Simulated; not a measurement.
# H4W8N4, a composed functional: a self-consistent calculation at fixed positions

Program: an electronic-structure code (development build), plane waves with its own PAW datasets. The cell is a known structure type with other elements put in, then strained and with its atoms displaced. It was generated, and needn't be a real material.

## Input

Lengths are in Å, energies in eV and positions fractional. Keys for the starting density, mixing and convergence are left out.

```yaml
crystal:
  lattice:
    - [0.021895, 4.472204, 4.516677]
    - [4.521331, 0.009668, 4.528904]
    - [4.523587, 4.486686, 0.007413]
  atoms:
    - { symbol: H, position: [0.009444, 0.015199, 0.003292] }
    - { symbol: H, position: [0.481764, 0.018988, 0.986398] }
    - { symbol: H, position: [0.024737, 0.990201, 0.483023] }
    - { symbol: H, position: [0.998673, 0.540212, 0.995593] }
    - { symbol: W, position: [0.241132, 0.274873, 0.227175] }
    - { symbol: W, position: [0.253603, 0.757343, 0.726403] }
    - { symbol: W, position: [0.244973, 0.242515, 0.766416] }
    - { symbol: W, position: [0.74803, 0.259859, 0.763974] }
    - { symbol: W, position: [0.74615, 0.219875, 0.237216] }
    - { symbol: W, position: [0.7524, 0.739127, 0.767726] }
    - { symbol: W, position: [0.218921, 0.742817, 0.263124] }
    - { symbol: W, position: [0.734315, 0.769616, 0.236228] }
    - { symbol: "N", position: [0.512859, 0.501166, 0.491082] }
    - { symbol: "N", position: [0.005153, 0.506107, 0.513108] }
    - { symbol: "N", position: [0.50802, 0.480592, 0.00513] }
    - { symbol: "N", position: [0.504449, 0.014356, 0.484191] }
kpoints:
  mp_grid: { grid: [4, 4, 4], shift: [0.5, 0.5, 0.0] }
magnetization:
  spin_polarized: false
scf:
  occupations: { method: fermi_dirac }
  lower_state_search: "off"
hamiltonian:
  pseudopotentials: { kind: paw }
  xc: { exchange: { b88: 0.24, slater: 0.76 }, correlation: vwn5 }
basis:
  ecutwfc: 420
```

## Result

- Free energy: -83340.8552 eV per cell, -5208.8034 eV per atom (its zero depends on the PAW datasets)
- Energy extrapolated to zero smearing: -83340.7060 eV per cell
- Valence electrons: 136
- k-points at the start of the run: 32
- Spin: not polarised

Electrons near each atom are the smooth valence density's integral over a sphere (radii in Å: H 0.66, W 1.40, N 1.02). The spheres may overlap, only waves up to 11 Å⁻¹ are summed, and the values aren't ionic charges.

| Atom | Electrons |
|---|---|
| H 1 | 0.64 |
| H 2 | 0.61 |
| H 3 | 0.60 |
| H 4 | 0.62 |
| W 5 | 12.36 |
| W 6 | 12.29 |
| W 7 | 12.33 |
| W 8 | 12.40 |
| W 9 | 12.55 |
| W 10 | 12.32 |
| W 11 | 12.42 |
| W 12 | 12.33 |
| N 13 | 4.84 |
| N 14 | 4.97 |
| N 15 | 5.01 |
| N 16 | 4.95 |

Long-wave Fourier components of the smooth valence density, as its integral over the cell times exp(-iG·r), in electrons:

| h k l | d, Å | Re | Im |
|---|---|---|---|
| 1 1 1 | 5.213 | 10.3 | -0.02 |
| 0 0 1 | 5.202 | -2.53 | -0.53 |
| 0 1 0 | 5.198 | -5.98 | -0.41 |
| 1 0 0 | 5.179 | -5.25 | 0.48 |
| 1 1 0 | 4.519 | -0.45 | 4.11 |
| 0 1 1 | 4.511 | 0.33 | -6.93 |
| 1 0 1 | 4.475 | 0.13 | 3.27 |
| 1 2 1 | 3.200 | 0.68 | -5.39 |
| 1 0 -1 | 3.186 | -0.28 | 2.75 |
| 1 1 2 | 3.186 | 0.70 | -2.61 |
| 0 1 -1 | 3.181 | -0.23 | -2.29 |
| 2 1 1 | 3.178 | 0.15 | -0.58 |
| 1 -1 0 | 3.168 | -0.16 | 0.40 |
| 2 2 1 | 2.726 | 1.46 | 2.75 |

This state isn't known to be the ground state.
